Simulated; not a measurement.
# Li2O4H6, r2SCAN: a self-consistent calculation at fixed positions

Program: an electronic-structure code (development build), plane waves with its own PAW datasets. The cell is a slab in vacuum. It was generated, and needn't be a real material.

## Input

Lengths are in Å, energies in eV and positions fractional. Keys for the starting density, mixing and convergence are left out.

```yaml
crystal:
  lattice:
    - [3.29095, 0.0, 0.0]
    - [-0.110416, 8.695896, 0.0]
    - [0.0, 0.0, 19.83960675]
  atoms:
    - { symbol: Li, position: [0.581095, 0.298978, 0.43140208] }
    - { symbol: Li, position: [0.551112, 0.592738, 0.42843591] }
    - { symbol: O, position: [0.88516, 0.929127, 0.53023256] }
    - { symbol: O, position: [0.599516, 0.456733, 0.50586155] }
    - { symbol: O, position: [0.054406, 0.144212, 0.42979912] }
    - { symbol: O, position: [0.054754, 0.739598, 0.43654588] }
    - { symbol: H, position: [0.581879, 0.945215, 0.53014503] }
    - { symbol: H, position: [0.93448, 0.449055, 0.50610512] }
    - { symbol: H, position: [7.4e-05, 0.067918, 0.47434495] }
    - { symbol: H, position: [0.54051, 0.583755, 0.56997406] }
    - { symbol: H, position: [0.521502, 0.309512, 0.57156409] }
    - { symbol: H, position: [0.027171, 0.805523, 0.46680279] }
kpoints:
  mp_grid: { grid: [6, 2, 1], shift: [0.0, 0.5, 0.0] }
magnetization:
  spin_polarized: false
scf:
  occupations: { method: cold, width: 0.1188 }
  lower_state_search: "off"
hamiltonian:
  pseudopotentials: { kind: paw }
  xc: r2scan
efield:
  axis: 3
  dipole_correction: true
  amplitude: 0.003
basis:
  ecutwfc: 500
```

## Result

- Free energy: -2770.8245 eV per cell, -230.9020 eV per atom (its zero depends on the PAW datasets)
- Energy extrapolated to zero smearing: -2770.8203 eV per cell
- Valence electrons: 36
- k-points at the start of the run: 6
- Spin: not polarised

Electrons near each atom are the smooth valence density's integral over a sphere (radii in Å: Li 1.40, O 0.95, H 0.66). The spheres may overlap, only waves up to 11 Å⁻¹ are summed, and the values aren't ionic charges.

| Atom | Electrons |
|---|---|
| Li 1 | 2.85 |
| Li 2 | 2.99 |
| O 3 | 5.65 |
| O 4 | 5.61 |
| O 5 | 5.59 |
| O 6 | 5.87 |
| H 7 | 0.95 |
| H 8 | 0.75 |
| H 9 | 0.75 |
| H 10 | 0.36 |
| H 11 | 0.39 |
| H 12 | 1.48 |

Long-wave Fourier components of the smooth valence density, as its integral over the cell times exp(-iG·r), in electrons:

| h k l | d, Å | Re | Im |
|---|---|---|---|
| 0 0 1 | 19.840 | -33.7 | -5.31 |
| 0 0 2 | 9.920 | 27.4 | 9.26 |
| 0 1 0 | 8.696 | 0.36 | 1.38 |
| 0 1 1 | 7.964 | -0.45 | -1.41 |
| 0 1 -1 | 7.964 | 0.00 | -1.39 |
| 0 0 3 | 6.613 | -18.7 | -10.9 |
| 0 1 2 | 6.539 | 0.24 | 1.27 |
| 0 1 -2 | 6.539 | -0.56 | 1.57 |
| 0 1 3 | 5.264 | 0.22 | -0.82 |
| 0 1 -3 | 5.264 | 1.21 | -1.93 |
| 0 0 4 | 4.960 | 9.36 | 9.97 |
| 0 2 0 | 4.348 | 0.86 | 0.76 |
| 0 1 4 | 4.308 | -0.82 | 0.00 |
| 0 1 -4 | 4.308 | -1.83 | 2.32 |

This state isn't known to be the ground state.
